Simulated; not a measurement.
# Cr2O2Br2C2B4Li4, PBE: a self-consistent calculation at fixed positions

Program: an electronic-structure code (development build), plane waves with its own PAW datasets. The cell is a stack of two films. It was generated, and needn't be a real material.

## Input

Lengths are in Å, energies in eV and positions fractional. Keys for the starting density, mixing and convergence are left out.

```yaml
crystal:
  lattice:
    - [3.989204, 0.000413, -0.002025]
    - [-0.000798, -7.712451, -0.003325]
    - [-0.004176, 0.003547, 8.226174]
  atoms:
    - { symbol: Cr, position: [0.392569, 0.128494, 0.317322] }
    - { symbol: Cr, position: [0.957414, 0.909391, 0.116163] }
    - { symbol: O, position: [0.474634, 0.988106, 0.087903] }
    - { symbol: O, position: [0.913129, 0.076922, 0.323536] }
    - { symbol: Br, position: [0.444372, 0.326064, 0.099834] }
    - { symbol: Br, position: [0.897767, 0.681719, 0.305493] }
    - { symbol: C, position: [0.088994, 0.533761, 0.537194] }
    - { symbol: C, position: [0.663072, 0.104389, 0.77609] }
    - { symbol: B, position: [0.403928, 0.392561, 0.532442] }
    - { symbol: B, position: [0.639164, 0.244693, 0.668334] }
    - { symbol: B, position: [0.888895, 0.382917, 0.533329] }
    - { symbol: B, position: [0.622891, 0.278021, 0.900343] }
    - { symbol: Li, position: [0.154511, 0.839205, 0.774697] }
    - { symbol: Li, position: [0.656685, 0.791272, 0.528486] }
    - { symbol: Li, position: [0.651318, 0.572189, 0.770736] }
    - { symbol: Li, position: [0.14467, 0.123212, 0.534321] }
kpoints:
  mp_grid: { grid: [5, 3, 3], shift: [0.0, 0.5, 0.0] }
magnetization:
  spin_polarized: false
scf:
  occupations: { method: fermi_dirac }
  lower_state_search: "off"
hamiltonian:
  pseudopotentials: { kind: paw }
  xc: pbe
basis:
  ecutwfc: 420
```

## Result

- Free energy: -15388.9935 eV per cell, -961.8121 eV per atom (its zero depends on the PAW datasets)
- Energy extrapolated to zero smearing: -15388.7409 eV per cell
- Valence electrons: 86
- k-points at the start of the run: 23
- Spin: not polarised

Electrons near each atom are the smooth valence density's integral over a sphere (radii in Å: Cr 1.40, O 0.95, Br 1.40, C 1.06, B 1.15, Li 1.40). The spheres may overlap, only waves up to 11 Å⁻¹ are summed, and the values aren't ionic charges.

| Atom | Electrons |
|---|---|
| Cr 1 | 13.49 |
| Cr 2 | 13.19 |
| O 3 | 5.53 |
| O 4 | 5.60 |
| Br 5 | 6.36 |
| Br 6 | 6.19 |
| C 7 | 3.95 |
| C 8 | 3.89 |
| B 9 | 2.89 |
| B 10 | 3.48 |
| B 11 | 3.36 |
| B 12 | 2.98 |
| Li 13 | 2.40 |
| Li 14 | 2.71 |
| Li 15 | 2.53 |
| Li 16 | 3.48 |

Long-wave Fourier components of the smooth valence density, as its integral over the cell times exp(-iG·r), in electrons:

| h k l | d, Å | Re | Im |
|---|---|---|---|
| 0 0 1 | 8.226 | -2.39 | -22.4 |
| 0 1 0 | 7.712 | 21.9 | -10.6 |
| 0 1 -1 | 5.629 | 11.0 | 23.2 |
| 0 1 1 | 5.624 | 9.09 | -12.0 |
| 0 0 2 | 4.113 | -6.11 | -6.68 |
| 1 0 0 | 3.989 | -0.88 | 3.00 |
| 0 2 0 | 3.856 | 6.00 | -5.00 |
| 0 1 -2 | 3.631 | -15.4 | 3.62 |
| 0 1 2 | 3.628 | -0.74 | 0.37 |
| 1 0 -1 | 3.591 | 2.57 | 6.77 |
| 1 0 1 | 3.588 | -6.90 | -0.66 |
| 1 -1 0 | 3.544 | 6.87 | -17.7 |
| 1 1 0 | 3.543 | -4.82 | 15.7 |
| 0 2 -1 | 3.493 | 9.15 | 20.6 |

This state isn't known to be the ground state.
